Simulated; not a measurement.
# Mg2Ti2O6, a composed functional: a self-consistent calculation at fixed positions

Program: an electronic-structure code (development build), plane waves with its own PAW datasets. The cell is a slab in vacuum. It was generated, and needn't be a real material.

## Input

Lengths are in Å, energies in eV and positions fractional. Keys for the starting density, mixing and convergence are left out.

```yaml
crystal:
  lattice:
    - [5.041642, 0.0, 0.0]
    - [0.026, 5.490526, 0.0]
    - [0.0, 0.0, 20.03325546]
  atoms:
    - { symbol: Mg, position: [0.684293, 0.35196, 0.53410827] }
    - { symbol: Mg, position: [0.711423, 0.962381, 0.4242945] }
    - { symbol: Ti, position: [0.213535, 0.463815, 0.42823239] }
    - { symbol: Ti, position: [0.176631, 0.861448, 0.5351263] }
    - { symbol: O, position: [0.052248, 0.840542, 0.44876428] }
    - { symbol: O, position: [0.034983, 0.124888, 0.57142882] }
    - { symbol: O, position: [0.522208, 0.995259, 0.51755735] }
    - { symbol: O, position: [0.305384, 0.511925, 0.51644407] }
    - { symbol: O, position: [0.91641, 0.641949, 0.57570551] }
    - { symbol: O, position: [0.848836, 0.327204, 0.43457908] }
kpoints:
  mp_grid: { grid: [4, 4, 1], shift: [0.0, 0.0, 0.0] }
magnetization:
  spin_polarized: false
scf:
  occupations: { method: cold, width: 0.0772 }
  lower_state_search: "off"
hamiltonian:
  pseudopotentials: { kind: paw }
  xc: { exchange: { slater: 0.48, rpbe: 0.52 }, correlation: lyp }
efield:
  axis: 3
  dipole_correction: true
basis:
  ecutwfc: 420
```

## Result

- Free energy: -12115.1841 eV per cell, -1211.5184 eV per atom (its zero depends on the PAW datasets)
- Energy extrapolated to zero smearing: -12115.1840 eV per cell
- Valence electrons: 80
- k-points at the start of the run: 10
- Spin: not polarised

Electrons near each atom are the smooth valence density's integral over a sphere (radii in Å: Mg 1.40, Ti 1.40, O 0.95). The spheres may overlap, only waves up to 11 Å⁻¹ are summed, and the values aren't ionic charges.

| Atom | Electrons |
|---|---|
| Mg 1 | 9.10 |
| Mg 2 | 9.27 |
| Ti 3 | 11.05 |
| Ti 4 | 12.25 |
| O 5 | 5.69 |
| O 6 | 5.55 |
| O 7 | 5.62 |
| O 8 | 5.63 |
| O 9 | 5.45 |
| O 10 | 5.57 |

Long-wave Fourier components of the smooth valence density, as its integral over the cell times exp(-iG·r), in electrons:

| h k l | d, Å | Re | Im |
|---|---|---|---|
| 0 0 1 | 20.033 | -74.3 | -2.49 |
| 0 0 2 | 10.017 | 58.7 | 3.58 |
| 0 0 3 | 6.678 | -37.3 | -2.52 |
| 0 1 0 | 5.490 | 0.98 | 1.17 |
| 0 1 1 | 5.295 | -2.09 | -0.32 |
| 0 1 -1 | 5.295 | 0.00 | -2.08 |
| 1 0 0 | 5.042 | 12.5 | -1.92 |
| 0 0 4 | 5.008 | 15.0 | -0.64 |
| 1 0 1 | 4.889 | -9.91 | 3.30 |
| 1 0 -1 | 4.889 | -11.7 | 1.23 |
| 0 1 2 | 4.815 | 2.87 | -0.28 |
| 0 1 -2 | 4.815 | -0.53 | 2.82 |
| 1 0 2 | 4.503 | 4.42 | -4.57 |
| 1 0 -2 | 4.503 | 7.70 | -1.83 |

This state isn't known to be the ground state.
